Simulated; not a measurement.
# Cs2Pd4F10, a composed functional: a self-consistent calculation at fixed positions

Program: an electronic-structure code (development build), plane waves with its own PAW datasets. The cell is a slab in vacuum. It was generated, and needn't be a real material.

## Input

Lengths are in Å, energies in eV and positions fractional. Keys for the starting density, mixing and convergence are left out.

```yaml
crystal:
  lattice:
    - [7.247372, 0.0, 0.0]
    - [-0.186178, -7.255053, 0.0]
    - [0.0, 0.0, 21.20893282]
  atoms:
    - { symbol: Cs, position: [0.55275, 0.775603, 0.42110107] }
    - { symbol: Cs, position: [0.045589, 0.872194, 0.53837986] }
    - { symbol: Pd, position: [0.587281, 0.611872, 0.59644594] }
    - { symbol: Pd, position: [0.317992, 0.323734, 0.48155912] }
    - { symbol: Pd, position: [0.806438, 0.331034, 0.4869577] }
    - { symbol: Pd, position: [0.582745, 0.125402, 0.59922547] }
    - { symbol: F, position: [0.266577, 0.088538, 0.42948781] }
    - { symbol: F, position: [0.361266, 0.55686, 0.54141055] }
    - { symbol: F, position: [0.002786, 0.764892, 0.41078454] }
    - { symbol: F, position: [0.582056, 0.340281, 0.44126231] }
    - { symbol: F, position: [0.841629, 0.08186, 0.4380583] }
    - { symbol: F, position: [0.263703, 0.515832, 0.40077453] }
    - { symbol: F, position: [0.595671, 0.867999, 0.56104541] }
    - { symbol: F, position: [0.051259, 0.302908, 0.52477829] }
    - { symbol: F, position: [0.765334, 0.568934, 0.52296886] }
    - { symbol: F, position: [0.349034, 0.166558, 0.55346509] }
kpoints:
  mp_grid: { grid: [3, 3, 1], shift: [0.0, 0.5, 0.0] }
magnetization:
  spin_polarized: false
scf:
  occupations: { method: fermi_dirac }
  lower_state_search: "off"
hamiltonian:
  pseudopotentials: { kind: paw }
  xc:
    exchange: { pbe: { weight: 1.0, kappa: 0.613, mu: 0.2011 } }
    correlation: lda
efield:
  axis: 3
  dipole_correction: true
  amplitude: -0.044
basis:
  ecutwfc: 420
```

## Result

- Free energy: -47592.3398 eV per cell, -2974.5212 eV per atom (its zero depends on the PAW datasets)
- Energy extrapolated to zero smearing: -47592.0994 eV per cell
- Valence electrons: 160
- k-points at the start of the run: 5
- Spin: not polarised

Electrons near each atom are the smooth valence density's integral over a sphere (radii in Å: Cs 1.40, Pd 1.40, F 0.96). The spheres may overlap, only waves up to 11 Å⁻¹ are summed, and the values aren't ionic charges.

| Atom | Electrons |
|---|---|
| Cs 1 | 6.69 |
| Cs 2 | 6.69 |
| Pd 3 | 17.18 |
| Pd 4 | 17.16 |
| Pd 5 | 17.51 |
| Pd 6 | 17.12 |
| F 7 | 6.58 |
| F 8 | 6.68 |
| F 9 | 6.49 |
| F 10 | 6.70 |
| F 11 | 6.59 |
| F 12 | 6.54 |
| F 13 | 6.71 |
| F 14 | 6.69 |
| F 15 | 6.74 |
| F 16 | 6.74 |

Long-wave Fourier components of the smooth valence density, as its integral over the cell times exp(-iG·r), in electrons:

| h k l | d, Å | Re | Im |
|---|---|---|---|
| 0 0 1 | 21.209 | -145 | 7.56 |
| 0 0 2 | 10.604 | 106 | -11.5 |
| 0 1 0 | 7.255 | -14.8 | -24.9 |
| 1 0 0 | 7.245 | -32.6 | 10.6 |
| 0 0 3 | 7.070 | -55.9 | 10.1 |
| 0 1 1 | 6.864 | 13.9 | 27.5 |
| 0 1 -1 | 6.864 | 15.5 | 23.7 |
| 1 0 1 | 6.856 | 15.6 | -25.7 |
| 1 0 -1 | 6.856 | 37.6 | 8.23 |
| 0 1 2 | 5.988 | -11.4 | -29.9 |
| 0 1 -2 | 5.988 | -17.7 | -24.5 |
| 1 0 2 | 5.982 | 5.51 | 31.2 |
| 1 0 -2 | 5.982 | -28.2 | -22.9 |
| 0 0 4 | 5.302 | 10.8 | -4.57 |

This state isn't known to be the ground state.
